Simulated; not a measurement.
# Ba3In2Cl2F5, a composed functional: a self-consistent calculation at fixed positions

Program: an electronic-structure code (development build), plane waves with its own PAW datasets. The cell is a known structure type with other elements put in, at an estimated volume. It was generated, and needn't be a real material.

## Input

Lengths are in Å, energies in eV and positions fractional. Keys for the starting density, mixing and convergence are left out.

```yaml
crystal:
  lattice:
    - [0.0, 4.337743, 0.0]
    - [4.337743, 0.0, 0.0]
    - [2.168872, 2.168872, -12.764183]
  atoms:
    - { symbol: Ba, position: [0.5, 0.5, 0.0] }
    - { symbol: Ba, position: [0.3386, 0.3386, 0.3228] }
    - { symbol: Ba, position: [0.6614, 0.6614, 0.6772] }
    - { symbol: In, position: [0.0822, 0.0822, 0.8356] }
    - { symbol: In, position: [0.9178, 0.9178, 0.1644] }
    - { symbol: Cl, position: [0.2053, 0.2053, 0.5894] }
    - { symbol: Cl, position: [0.7947, 0.7947, 0.4106] }
    - { symbol: F, position: [0.594, 0.094, 0.812] }
    - { symbol: F, position: [0.094, 0.594, 0.812] }
    - { symbol: F, position: [0.406, 0.906, 0.188] }
    - { symbol: F, position: [0.906, 0.406, 0.188] }
    - { symbol: F, position: [0.0, 0.0, 0.0] }
kpoints:
  mp_grid: { grid: [4, 4, 2], shift: [0.5, 0.5, 0.5] }
magnetization:
  spin_polarized: false
scf:
  occupations: { method: methfessel_paxton, width: 0.2127 }
  lower_state_search: "off"
hamiltonian:
  pseudopotentials: { kind: paw }
  xc: { exchange: { slater: 0.76, b88: 0.24 }, correlation: vwn5 }
basis:
  ecutwfc: 420
```

## Result

- Free energy: -34672.6284 eV per cell, -2889.3857 eV per atom (its zero depends on the PAW datasets)
- Energy extrapolated to zero smearing: -34672.6267 eV per cell
- Valence electrons: 105
- k-points at the start of the run: 10
- Spin: not polarised

Electrons near each atom are the smooth valence density's integral over a sphere (radii in Å: Ba 1.40, In 1.40, Cl 1.28, F 0.96). The spheres may overlap, only waves up to 11 Å⁻¹ are summed, and the values aren't ionic charges.

| Atom | Electrons |
|---|---|
| Ba 1 | 7.41 |
| Ba 2 | 7.35 |
| Ba 3 | 7.35 |
| In 4 | 11.79 |
| In 5 | 11.79 |
| Cl 6 | 6.21 |
| Cl 7 | 6.21 |
| F 8 | 6.72 |
| F 9 | 6.72 |
| F 10 | 6.72 |
| F 11 | 6.72 |
| F 12 | 6.74 |

Long-wave Fourier components of the smooth valence density, as its integral over the cell times exp(-iG·r), in electrons:

| h k l | d, Å | Re | Im |
|---|---|---|---|
| 0 0 1 | 12.764 | 19.9 | 0.00 |
| 0 0 2 | 6.382 | -19.4 | 0.00 |
| 0 1 0 | 4.276 | 14.4 | 0.00 |
| 0 1 1 | 4.276 | 14.4 | 0.00 |
| 1 0 0 | 4.276 | 14.4 | 0.00 |
| 1 0 1 | 4.276 | 14.4 | 0.00 |
| 0 0 3 | 4.255 | -18.4 | 0.00 |
| 0 1 2 | 3.865 | 4.31 | 0.00 |
| 0 1 -1 | 3.865 | 4.31 | 0.00 |
| 1 0 2 | 3.865 | 4.31 | 0.00 |
| 1 0 -1 | 3.865 | 4.31 | 0.00 |
| 0 1 3 | 3.306 | -7.21 | 0.00 |
| 0 1 -2 | 3.306 | -7.21 | 0.00 |
| 1 0 3 | 3.306 | -7.21 | 0.00 |

This state isn't known to be the ground state.
